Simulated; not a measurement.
# Si2H2Sr, r2SCAN: a self-consistent calculation at fixed positions

Program: an electronic-structure code (development build), plane waves with its own PAW datasets. The cell is a known structure type with other elements put in, at an estimated volume. It was generated, and needn't be a real material.

## Input

Lengths are in Å, energies in eV and positions fractional. Keys for the starting density, mixing and convergence are left out.

```yaml
crystal:
  lattice:
    - [2.165059, 3.749989, 0.0]
    - [-2.165059, 3.749989, 0.0]
    - [0.0, 0.0, 4.631526]
  atoms:
    - { symbol: Si, position: [0.3333, 0.3334, 0.4656] }
    - { symbol: Si, position: [0.6667, 0.6666, 0.5344] }
    - { symbol: H, position: [0.3333, 0.3334, 0.1067] }
    - { symbol: H, position: [0.6667, 0.6666, 0.8933] }
    - { symbol: Sr, position: [0.0, 0.0, 0.0] }
kpoints:
  mp_grid: { grid: [5, 5, 4], shift: [0.0, 0.0, 0.0] }
magnetization:
  spin_polarized: false
scf:
  occupations: { method: cold, width: 0.0154 }
  lower_state_search: "off"
hamiltonian:
  pseudopotentials: { kind: paw }
  xc: r2scan
basis:
  ecutwfc: 500
```

## Result

- Free energy: -4865.7495 eV per cell, -973.1499 eV per atom (its zero depends on the PAW datasets)
- Energy extrapolated to zero smearing: -4865.7494 eV per cell
- Valence electrons: 20
- k-points at the start of the run: 33
- Spin: not polarised

Electrons near each atom are the smooth valence density's integral over a sphere (radii in Å: Si 1.40, H 0.66, Sr 1.40). The spheres may overlap, only waves up to 11 Å⁻¹ are summed, and the values aren't ionic charges.

| Atom | Electrons |
|---|---|
| Si 1 | 3.41 |
| Si 2 | 3.41 |
| H 3 | 0.69 |
| H 4 | 0.69 |
| Sr 5 | 8.07 |

Long-wave Fourier components of the smooth valence density, as its integral over the cell times exp(-iG·r), in electrons:

| h k l | d, Å | Re | Im |
|---|---|---|---|
| 0 0 1 | 4.631 | 3.48 | 0.00 |
| 0 1 0 | 3.750 | 3.24 | 0.00 |
| 1 0 0 | 3.750 | 3.24 | 0.00 |
| 1 1 0 | 3.750 | 3.24 | 0.00 |
| 0 1 1 | 2.914 | 3.83 | 0.00 |
| 0 1 -1 | 2.914 | 5.83 | 0.00 |
| 1 1 1 | 2.914 | 5.83 | 0.00 |
| 1 1 -1 | 2.914 | 3.83 | 0.00 |
| 1 0 1 | 2.914 | 3.83 | 0.00 |
| 1 0 -1 | 2.914 | 5.83 | 0.00 |
| 0 0 2 | 2.316 | 4.03 | 0.00 |
| 1 2 0 | 2.165 | 4.11 | 0.00 |
| 1 -1 0 | 2.165 | 4.11 | 0.00 |
| 2 1 0 | 2.165 | 4.11 | 0.00 |

This state isn't known to be the ground state.
